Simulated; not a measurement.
# Ge8Er4Ir4, PBE: a self-consistent calculation at fixed positions

Program: an electronic-structure code (development build), plane waves with its own PAW datasets. The cell is a slab in vacuum. It was generated, and needn't be a real material.

## Input

Lengths are in Å, energies in eV and positions fractional. Keys for the starting density, mixing and convergence are left out.

```yaml
crystal:
  lattice:
    - [8.9614, 0.0, 0.0]
    - [4.337377, -8.247673, 0.0]
    - [0.0, 0.0, 13.273952]
  atoms:
    - { symbol: Ge, position: [0.387539, 0.217548, 0.091794] }
    - { symbol: Ge, position: [0.555447, 0.896012, 0.154028] }
    - { symbol: Er, position: [0.248065, 0.528484, 0.214935] }
    - { symbol: Er, position: [0.709797, 0.590555, 0.040807] }
    - { symbol: Ge, position: [0.047851, 0.600253, 0.021739] }
    - { symbol: Ge, position: [0.619569, 0.516906, 0.220946] }
    - { symbol: Ge, position: [0.917391, 0.48898, 0.208552] }
    - { symbol: Ge, position: [0.347815, 0.596205, 0.036469] }
    - { symbol: Ir, position: [0.112754, 0.312627, 0.078994] }
    - { symbol: Ir, position: [0.350573, 0.787938, 0.178384] }
    - { symbol: Ir, position: [0.860193, 0.782094, 0.158494] }
    - { symbol: Ir, position: [0.602847, 0.321419, 0.073124] }
    - { symbol: Ge, position: [0.913028, 0.1848, 0.100144] }
    - { symbol: Ge, position: [0.058705, 0.911275, 0.143306] }
    - { symbol: Er, position: [0.223729, 0.106216, 0.28124] }
    - { symbol: Er, position: [0.673245, 0.106406, 0.276364] }
kpoints:
  mp_grid: { grid: [3, 3, 1], shift: [0.5, 0.5, 0.0] }
magnetization:
  spin_polarized: false
scf:
  occupations: { method: gaussian, width: 0.084 }
  lower_state_search: "off"
hamiltonian:
  pseudopotentials: { kind: paw }
  xc: pbe
basis:
  ecutwfc: 420
```

## Result

- Free energy: -130442.3981 eV per cell, -8152.6499 eV per atom (its zero depends on the PAW datasets)
- Energy extrapolated to zero smearing: -130442.1517 eV per cell
- Valence electrons: 268
- k-points at the start of the run: 5
- Spin: not polarised

Electrons near each atom are the smooth valence density's integral over a sphere (radii in Å: Ge 1.40, Er 1.40, Ir 1.40). The spheres may overlap, only waves up to 11 Å⁻¹ are summed, and the values aren't ionic charges.

| Atom | Electrons |
|---|---|
| Ge 1 | 13.23 |
| Ge 2 | 13.05 |
| Er 3 | 20.05 |
| Er 4 | 20.08 |
| Ge 5 | 12.91 |
| Ge 6 | 12.89 |
| Ge 7 | 13.06 |
| Ge 8 | 12.93 |
| Ir 9 | 16.15 |
| Ir 10 | 16.04 |
| Ir 11 | 15.99 |
| Ir 12 | 15.91 |
| Ge 13 | 13.01 |
| Ge 14 | 13.12 |
| Er 15 | 19.93 |
| Er 16 | 19.91 |

Long-wave Fourier components of the smooth valence density, as the integral over the cell of the density times exp(-iG·r), in electrons:

| h k l | d, Å | Re | Im |
|---|---|---|---|
| 0 0 1 | 13.274 | 135 | -181 |
| 0 1 0 | 8.248 | -29.6 | -2.82 |
| 1 0 0 | 7.931 | -2.88 | -5.15 |
| 1 1 0 | 7.817 | -5.84 | 0.08 |
| 0 1 1 | 7.005 | -44.6 | 8.46 |
| 0 1 -1 | 7.005 | -37.6 | 8.24 |
| 1 0 1 | 6.809 | -2.63 | 7.53 |
| 1 0 -1 | 6.809 | 11.1 | -1.90 |
| 1 1 1 | 6.736 | -0.69 | 2.59 |
| 1 1 -1 | 6.736 | -1.10 | -4.89 |
| 0 0 2 | 6.637 | -33.7 | -123 |
| 0 1 2 | 5.171 | -20.8 | 20.0 |
| 0 1 -2 | 5.171 | -47.7 | -23.0 |
| 1 0 2 | 5.090 | 8.20 | 4.73 |

This state isn't known to be the ground state. Spin polarisation was switched off, and a magnetic state may lie much lower.
